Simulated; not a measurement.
# Y3NIn, r2SCAN: a self-consistent calculation at fixed positions

Program: an electronic-structure code (development build), plane waves with its own PAW datasets. The cell is a known structure type with other elements put in, then strained and with its atoms displaced. It was generated, and needn't be a real material.

## Input

Lengths are in Å, energies in eV and positions fractional. Keys for the starting density, mixing and convergence are left out.

```yaml
crystal:
  lattice:
    - [4.816639, 0.031872, 0.122534]
    - [0.031872, 4.729906, -0.159395]
    - [0.122534, -0.159395, 4.732637]
  atoms:
    - { symbol: "Y", position: [0.504231, 0.495542, 0.013284] }
    - { symbol: "Y", position: [0.982121, 0.525045, 0.525079] }
    - { symbol: "Y", position: [0.483479, 0.002518, 0.503591] }
    - { symbol: "N", position: [0.51115, 0.53522, 0.497547] }
    - { symbol: In, position: [0.012073, 0.013947, 0.946828] }
kpoints:
  mp_grid: { grid: [4, 4, 4], shift: [0.5, 0.5, 0.5] }
magnetization:
  spin_polarized: false
scf:
  occupations: { method: fermi_dirac }
  lower_state_search: "off"
hamiltonian:
  pseudopotentials: { kind: paw }
  xc: r2scan
basis:
  ecutwfc: 500
```

## Result

- Free energy: -17581.0108 eV per cell, -3516.2022 eV per atom (its zero depends on the PAW datasets)
- Energy extrapolated to zero smearing: -17580.9670 eV per cell
- Valence electrons: 51
- k-points at the start of the run: 32
- Spin: not polarised

Electrons near each atom are the smooth valence density's integral over a sphere (radii in Å: Y 1.40, N 1.02, In 1.40). The spheres may overlap, only waves up to 11 Å⁻¹ are summed, and the values aren't ionic charges.

| Atom | Electrons |
|---|---|
| Y 1 | 9.00 |
| Y 2 | 9.01 |
| Y 3 | 9.04 |
| N 4 | 4.96 |
| In 5 | 11.65 |

Long-wave Fourier components of the smooth valence density, as its integral over the cell times exp(-iG·r), in electrons:

| h k l | d, Å | Re | Im |
|---|---|---|---|
| 1 0 0 | 4.811 | -1.92 | -0.20 |
| 0 1 0 | 4.721 | -1.71 | 0.95 |
| 0 0 1 | 4.720 | -2.38 | 4.08 |
| 1 0 1 | 3.461 | 6.13 | 3.40 |
| 0 1 -1 | 3.457 | 5.55 | -5.16 |
| 1 1 0 | 3.397 | 6.06 | -2.76 |
| 1 -1 0 | 3.343 | 6.44 | -1.92 |
| 1 0 -1 | 3.285 | 5.66 | -4.75 |
| 0 1 1 | 3.230 | 5.52 | 0.01 |
| 1 -1 1 | 2.843 | 18.1 | 2.22 |
| 1 1 -1 | 2.773 | 17.2 | -0.85 |
| 1 1 1 | 2.741 | 17.6 | 1.07 |
| 1 -1 -1 | 2.626 | 16.0 | 0.08 |
| 2 0 0 | 2.406 | 20.3 | 0.13 |

This state isn't known to be the ground state.
